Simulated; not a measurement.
# La4Ni2O8, r2SCAN: a self-consistent calculation at fixed positions

Program: an electronic-structure code (development build), plane waves with its own PAW datasets. The cell matches entry 1006042 of the Crystallography Open Database, at 1.024 times its volume per atom.

## Input

Lengths are in Å, energies in eV and positions fractional. Keys for the starting density, mixing and convergence are left out.

```yaml
crystal:
  lattice:
    - [-2.75291422, 0.0, 6.33112812]
    - [0.0, -5.54100978, 0.0]
    - [2.75291422, 0.0, 6.33112812]
  atoms:
    - { symbol: La, position: [0.3657, 0.012, 0.3657] }
    - { symbol: La, position: [0.8657, 0.488, 0.8657] }
    - { symbol: La, position: [0.6343, 0.988, 0.6343] }
    - { symbol: La, position: [0.1343, 0.512, 0.1343] }
    - { symbol: Ni, position: [0.0, 0.0, 0.0] }
    - { symbol: Ni, position: [0.5, 0.5, 0.5] }
    - { symbol: O, position: [0.734, 0.75, 0.234] }
    - { symbol: O, position: [0.766, 0.25, 0.266] }
    - { symbol: O, position: [0.266, 0.25, 0.766] }
    - { symbol: O, position: [0.234, 0.75, 0.734] }
    - { symbol: O, position: [0.179, 0.947, 0.179] }
    - { symbol: O, position: [0.679, 0.553, 0.679] }
    - { symbol: O, position: [0.821, 0.053, 0.821] }
    - { symbol: O, position: [0.321, 0.447, 0.321] }
kpoints:
  mp_grid: { grid: [4, 3, 4], shift: [0.5, 0.0, 0.5] }
magnetization:
  spin_polarized: false
scf:
  occupations: { method: fermi_dirac }
  lower_state_search: "off"
hamiltonian:
  pseudopotentials: { kind: paw }
  xc: r2scan
basis:
  ecutwfc: 500
```

## Result

- Free energy: -41316.8189 eV per cell, -2951.2014 eV per atom (its zero depends on the PAW datasets)
- Energy extrapolated to zero smearing: -41316.7329 eV per cell
- Valence electrons: 128
- k-points at the start of the run: 12
- Spin: not polarised

Electrons near each atom are the smooth valence density's integral over a sphere (radii in Å: La 1.40, Ni 1.38, O 0.95). The spheres may overlap, only waves up to 11 Å⁻¹ are summed, and the values aren't ionic charges.

| Atom | Electrons |
|---|---|
| La 1 | 8.19 |
| La 2 | 8.19 |
| La 3 | 8.19 |
| La 4 | 8.19 |
| Ni 5 | 18.09 |
| Ni 6 | 18.09 |
| O 7 | 5.75 |
| O 8 | 5.75 |
| O 9 | 5.75 |
| O 10 | 5.75 |
| O 11 | 5.64 |
| O 12 | 5.64 |
| O 13 | 5.64 |
| O 14 | 5.64 |

Long-wave Fourier components of the smooth valence density, as its integral over the cell times exp(-iG·r), in electrons:

| h k l | d, Å | Re | Im |
|---|---|---|---|
| 1 0 1 | 6.331 | 37.4 | 0.00 |
| 1 1 1 | 4.170 | 3.09 | 0.00 |
| 1 -1 1 | 4.170 | -3.09 | 0.00 |
| 0 1 1 | 3.732 | 23.3 | 0.00 |
| 0 1 -1 | 3.732 | 23.3 | 0.00 |
| 1 1 0 | 3.732 | 23.3 | 0.00 |
| 1 -1 0 | 3.732 | 23.3 | 0.00 |
| 2 0 2 | 3.166 | 24.0 | 0.00 |
| 1 1 2 | 2.867 | 22.3 | 0.00 |
| 1 -1 2 | 2.867 | 22.3 | 0.00 |
| 2 1 1 | 2.867 | 22.3 | 0.00 |
| 2 -1 1 | 2.867 | 22.3 | 0.00 |
| 0 2 0 | 2.771 | 36.3 | 0.00 |
| 1 0 -1 | 2.753 | 40.0 | 0.00 |

This state isn't known to be the ground state.
